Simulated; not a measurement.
# F6NaAgCs2, PBE: a self-consistent calculation at fixed positions

Program: an electronic-structure code (development build), plane waves with its own PAW datasets. The cell is a known structure type with other elements put in, then strained and with its atoms displaced. It was generated, and needn't be a real material.

## Input

Lengths are in Å, energies in eV and positions fractional. Keys for the starting density, mixing and convergence are left out.

```yaml
crystal:
  lattice:
    - [0.026986, 4.514219, 4.49022]
    - [4.593231, 0.004153, 4.513054]
    - [4.57761, 4.521431, 0.019774]
  atoms:
    - { symbol: F, position: [0.752053, 0.236878, 0.244195] }
    - { symbol: F, position: [0.231751, 0.758843, 0.235414] }
    - { symbol: F, position: [0.235095, 0.741317, 0.769669] }
    - { symbol: F, position: [0.778785, 0.24236, 0.761448] }
    - { symbol: F, position: [0.22095, 0.259213, 0.784352] }
    - { symbol: F, position: [0.77536, 0.756853, 0.239511] }
    - { symbol: Na, position: [0.489614, 0.489047, 0.498952] }
    - { symbol: Ag, position: [0.999164, 0.975504, 0.998322] }
    - { symbol: Cs, position: [0.259929, 0.234599, 0.243005] }
    - { symbol: Cs, position: [0.754502, 0.73553, 0.754645] }
kpoints:
  mp_grid: { grid: [4, 4, 4], shift: [0.5, 0.5, 0.0] }
magnetization:
  spin_polarized: false
scf:
  occupations: { method: fermi_dirac }
  lower_state_search: "off"
hamiltonian:
  pseudopotentials: { kind: paw }
  xc: pbe
basis:
  ecutwfc: 420
```

## Result

- Free energy: -25272.8841 eV per cell, -2527.2884 eV per atom (its zero depends on the PAW datasets)
- Energy extrapolated to zero smearing: -25272.7644 eV per cell
- Valence electrons: 88
- k-points at the start of the run: 32
- Spin: not polarised

Electrons near each atom are the smooth valence density's integral over a sphere (radii in Å: F 0.96, Na 1.40, Ag 1.40, Cs 1.40). The spheres may overlap, only waves up to 11 Å⁻¹ are summed, and the values aren't ionic charges.

| Atom | Electrons |
|---|---|
| F 1 | 6.63 |
| F 2 | 6.64 |
| F 3 | 6.65 |
| F 4 | 6.64 |
| F 5 | 6.63 |
| F 6 | 6.66 |
| Na 7 | 8.31 |
| Ag 8 | 18.01 |
| Cs 9 | 6.70 |
| Cs 10 | 6.70 |

Long-wave Fourier components of the smooth valence density, as its integral over the cell times exp(-iG·r), in electrons:

| h k l | d, Å | Re | Im |
|---|---|---|---|
| 1 1 1 | 5.246 | 11.0 | 1.45 |
| 0 1 0 | 5.239 | 8.89 | 1.87 |
| 0 0 1 | 5.215 | 12.7 | -0.05 |
| 1 0 0 | 5.204 | 12.9 | -0.45 |
| 0 1 1 | 4.572 | 24.5 | 0.17 |
| 1 0 1 | 4.516 | 25.3 | 0.63 |
| 1 1 0 | 4.492 | 24.8 | 4.34 |
| 1 2 1 | 3.219 | 14.5 | 6.60 |
| 1 1 2 | 3.217 | 15.1 | 1.58 |
| 1 -1 0 | 3.209 | 15.1 | -1.54 |
| 1 0 -1 | 3.189 | 15.7 | -2.39 |
| 0 1 -1 | 3.186 | 15.1 | 4.01 |
| 2 1 1 | 3.183 | 15.6 | 6.71 |
| 1 2 2 | 2.758 | 4.54 | 2.61 |

This state isn't known to be the ground state.
